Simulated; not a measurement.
# O2PtCr, a composed functional: a self-consistent calculation at fixed positions

Program: an electronic-structure code (development build), plane waves with its own PAW datasets. The cell is a known structure type with other elements put in, at an estimated volume. It was generated, and needn't be a real material.

## Input

Lengths are in Å, energies in eV and positions fractional. Keys for the starting density, mixing and convergence are left out.

```yaml
crystal:
  lattice:
    - [1.447502, 2.507146, 0.0]
    - [-1.447502, 2.507146, 0.0]
    - [0.0, -1.671428, 5.978027]
  atoms:
    - { symbol: O, position: [0.125, 0.125, 0.375] }
    - { symbol: O, position: [0.875, 0.875, 0.625] }
    - { symbol: Pt, position: [0.0, 0.0, 0.0] }
    - { symbol: Cr, position: [0.5, 0.5, 0.5] }
kpoints:
  mp_grid: { grid: [7, 7, 3], shift: [0.5, 0.5, 0.5] }
magnetization:
  spin_polarized: false
scf:
  occupations: { method: fermi_dirac }
  lower_state_search: "off"
hamiltonian:
  pseudopotentials: { kind: paw }
  xc: { exchange: pbe, correlation: lda }
basis:
  ecutwfc: 420
```

## Result

- Free energy: -17165.6484 eV per cell, -4291.4121 eV per atom (its zero depends on the PAW datasets)
- Energy extrapolated to zero smearing: -17165.5527 eV per cell
- Valence electrons: 44
- k-points at the start of the run: 44
- Spin: not polarised

Electrons near each atom are the smooth valence density's integral over a sphere (radii in Å: O 0.95, Pt 1.40, Cr 1.40). The spheres may overlap, only waves up to 11 Å⁻¹ are summed, and the values aren't ionic charges.

| Atom | Electrons |
|---|---|
| O 1 | 5.92 |
| O 2 | 5.92 |
| Pt 3 | 16.82 |
| Cr 4 | 15.78 |

Long-wave Fourier components of the smooth valence density, as its integral over the cell times exp(-iG·r), in electrons:

| h k l | d, Å | Re | Im |
|---|---|---|---|
| 0 0 1 | 5.978 | -4.51 | 0.00 |
| 0 0 2 | 2.989 | 20.3 | 0.00 |
| 1 0 0 | 2.483 | 6.11 | 0.00 |
| 0 1 0 | 2.483 | 6.11 | 0.00 |
| 1 1 -1 | 2.483 | 6.09 | 0.00 |
| 1 0 -1 | 2.414 | 16.5 | 0.00 |
| 0 1 -1 | 2.414 | 16.5 | 0.00 |
| 1 1 0 | 2.414 | 16.4 | 0.00 |
| 1 0 1 | 2.188 | 7.86 | 0.00 |
| 0 1 1 | 2.188 | 7.86 | 0.00 |
| 1 1 -2 | 2.188 | 7.85 | 0.00 |
| 1 0 -2 | 2.055 | -4.60 | 0.00 |
| 0 1 -2 | 2.055 | -4.60 | 0.00 |
| 1 1 1 | 2.055 | -4.61 | 0.00 |

This state isn't known to be the ground state.
